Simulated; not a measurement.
# Pt4Ir, r2SCAN: a self-consistent calculation at fixed positions

Program: an electronic-structure code (development build), plane waves with its own PAW datasets. The cell is a crystal's, with a point defect. It was generated, and needn't be a real material.

## Input

Lengths are in Å, energies in eV and positions fractional. Keys for the starting density, mixing and convergence are left out.

```yaml
crystal:
  lattice:
    - [-0.027448, 3.490675, 3.475904]
    - [3.46636, -0.004011, 3.452467]
    - [3.523339, 3.524216, -0.06099]
  atoms:
    - { symbol: Pt, position: [0.573477, 0.636912, 0.633292] }
    - { symbol: Pt, position: [0.149958, 0.67516, 0.572265] }
    - { symbol: Pt, position: [0.646402, 0.669955, 0.102047] }
    - { symbol: Pt, position: [0.540844, 0.128755, 0.703068] }
    - { symbol: Ir, position: [0.227039, 0.254768, 0.262887] }
kpoints:
  mp_grid: { grid: [5, 5, 5], shift: [0.0, 0.0, 0.5] }
magnetization:
  spin_polarized: false
scf:
  occupations: { method: fermi_dirac }
  lower_state_search: "off"
hamiltonian:
  pseudopotentials: { kind: paw }
  xc: r2scan
basis:
  ecutwfc: 500
```

## Result

- Free energy: -62088.5409 eV per cell, -12417.7082 eV per atom (its zero depends on the PAW datasets)
- Energy extrapolated to zero smearing: -62088.4408 eV per cell
- Valence electrons: 89
- k-points at the start of the run: 63
- Spin: not polarised

Electrons near each atom are the smooth valence density's integral over a sphere (radii in Å: Pt 1.40, Ir 1.40). The spheres may overlap, only waves up to 11 Å⁻¹ are summed, and the values aren't ionic charges.

| Atom | Electrons |
|---|---|
| Pt 1 | 17.81 |
| Pt 2 | 17.81 |
| Pt 3 | 17.72 |
| Pt 4 | 17.78 |
| Ir 5 | 15.80 |

Long-wave Fourier components of the smooth valence density, as its integral over the cell times exp(-iG·r), in electrons:

| h k l | d, Å | Re | Im |
|---|---|---|---|
| 0 0 1 | 4.105 | -15.2 | 8.28 |
| 1 0 0 | 4.053 | -23.4 | -3.16 |
| 0 1 0 | 4.017 | -12.3 | 11.6 |
| 1 1 1 | 4.010 | -24.6 | -0.61 |
| 1 0 1 | 3.509 | -9.76 | -0.43 |
| 0 1 1 | 3.508 | -4.85 | -0.39 |
| 1 1 0 | 3.494 | -13.5 | -2.76 |
| 1 0 -1 | 2.506 | 4.39 | 19.4 |
| 1 1 2 | 2.491 | 7.01 | -3.00 |
| 0 1 -1 | 2.489 | 7.95 | -5.43 |
| 1 -1 0 | 2.471 | 8.43 | 0.16 |
| 2 1 1 | 2.463 | 7.31 | 0.71 |
| 1 2 1 | 2.446 | 5.71 | -9.36 |
| 0 1 2 | 2.135 | 8.14 | 23.4 |

This state isn't known to be the ground state.
